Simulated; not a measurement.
# Ce4Ir4B4, revPBE: a self-consistent calculation at fixed positions

Program: an electronic-structure code (development build), plane waves with its own PAW datasets. The cell is a known structure type with other elements put in, then strained and with its atoms displaced. It was generated, and needn't be a real material.

## Input

Lengths are in Å, energies in eV and positions fractional. Keys for the starting density, mixing and convergence are left out.

```yaml
crystal:
  lattice:
    - [-0.061205, 5.517042, 3.520081]
    - [0.023602, -5.64798, 3.71606]
    - [5.978039, 0.016988, -3.650244]
  atoms:
    - { symbol: Ce, position: [0.498413, 0.501826, 0.989555] }
    - { symbol: Ce, position: [0.013405, 0.502182, 0.509479] }
    - { symbol: Ce, position: [0.022376, 0.490737, 0.016908] }
    - { symbol: Ce, position: [0.015188, 0.965663, 0.506107] }
    - { symbol: Ir, position: [0.499524, 0.252055, 0.529951] }
    - { symbol: Ir, position: [0.230295, 0.981089, 0.991529] }
    - { symbol: Ir, position: [0.484776, 0.738438, 0.457669] }
    - { symbol: Ir, position: [0.77384, 0.017288, 0.03903] }
    - { symbol: B, position: [0.20961, 0.337162, 0.238286] }
    - { symbol: B, position: [0.534642, 0.940803, 0.228827] }
    - { symbol: B, position: [0.797637, 0.667478, 0.735917] }
    - { symbol: B, position: [0.455017, 0.057863, 0.747253] }
kpoints:
  mp_grid: { grid: [4, 4, 3], shift: [0.0, 0.5, 0.5] }
magnetization:
  spin_polarized: false
scf:
  occupations: { method: cold, width: 0.0555 }
  lower_state_search: "off"
hamiltonian:
  pseudopotentials: { kind: paw }
  xc: revpbe
basis:
  ecutwfc: 420
```

## Result

- Free energy: -74734.9533 eV per cell, -6227.9128 eV per atom (its zero depends on the PAW datasets)
- Energy extrapolated to zero smearing: -74734.9538 eV per cell
- Valence electrons: 128
- k-points at the start of the run: 24
- Spin: not polarised

Electrons near each atom are the smooth valence density's integral over a sphere (radii in Å: Ce 1.40, Ir 1.40, B 1.15). The spheres may overlap, only waves up to 11 Å⁻¹ are summed, and the values aren't ionic charges.

| Atom | Electrons |
|---|---|
| Ce 1 | 9.39 |
| Ce 2 | 9.38 |
| Ce 3 | 9.47 |
| Ce 4 | 9.43 |
| Ir 5 | 15.78 |
| Ir 6 | 15.67 |
| Ir 7 | 15.80 |
| Ir 8 | 15.71 |
| B 9 | 2.61 |
| B 10 | 2.49 |
| B 11 | 2.44 |
| B 12 | 2.48 |

Long-wave Fourier components of the smooth valence density, as its integral over the cell times exp(-iG·r), in electrons:

| h k l | d, Å | Re | Im |
|---|---|---|---|
| 0 0 1 | 5.958 | 0.54 | -3.38 |
| 1 -1 0 | 5.579 | -0.28 | -0.31 |
| 0 1 -1 | 5.481 | 8.87 | 0.02 |
| 0 1 0 | 5.478 | 11.6 | 1.77 |
| 1 0 -1 | 5.378 | 13.6 | 0.75 |
| 1 0 0 | 5.302 | -10.7 | -4.53 |
| 1 -1 -1 | 4.106 | -14.1 | 2.48 |
| 1 -1 1 | 4.040 | 15.6 | 4.48 |
| 1 1 -1 | 3.616 | 4.93 | -1.26 |
| 0 1 -2 | 3.341 | 17.8 | 4.34 |
| 0 1 1 | 3.339 | 14.9 | -2.97 |
| 1 0 -2 | 3.335 | -10.8 | 0.88 |
| 1 0 1 | 3.281 | 13.9 | 0.78 |
| 1 -2 0 | 3.239 | 24.2 | -4.66 |

This state isn't known to be the ground state.
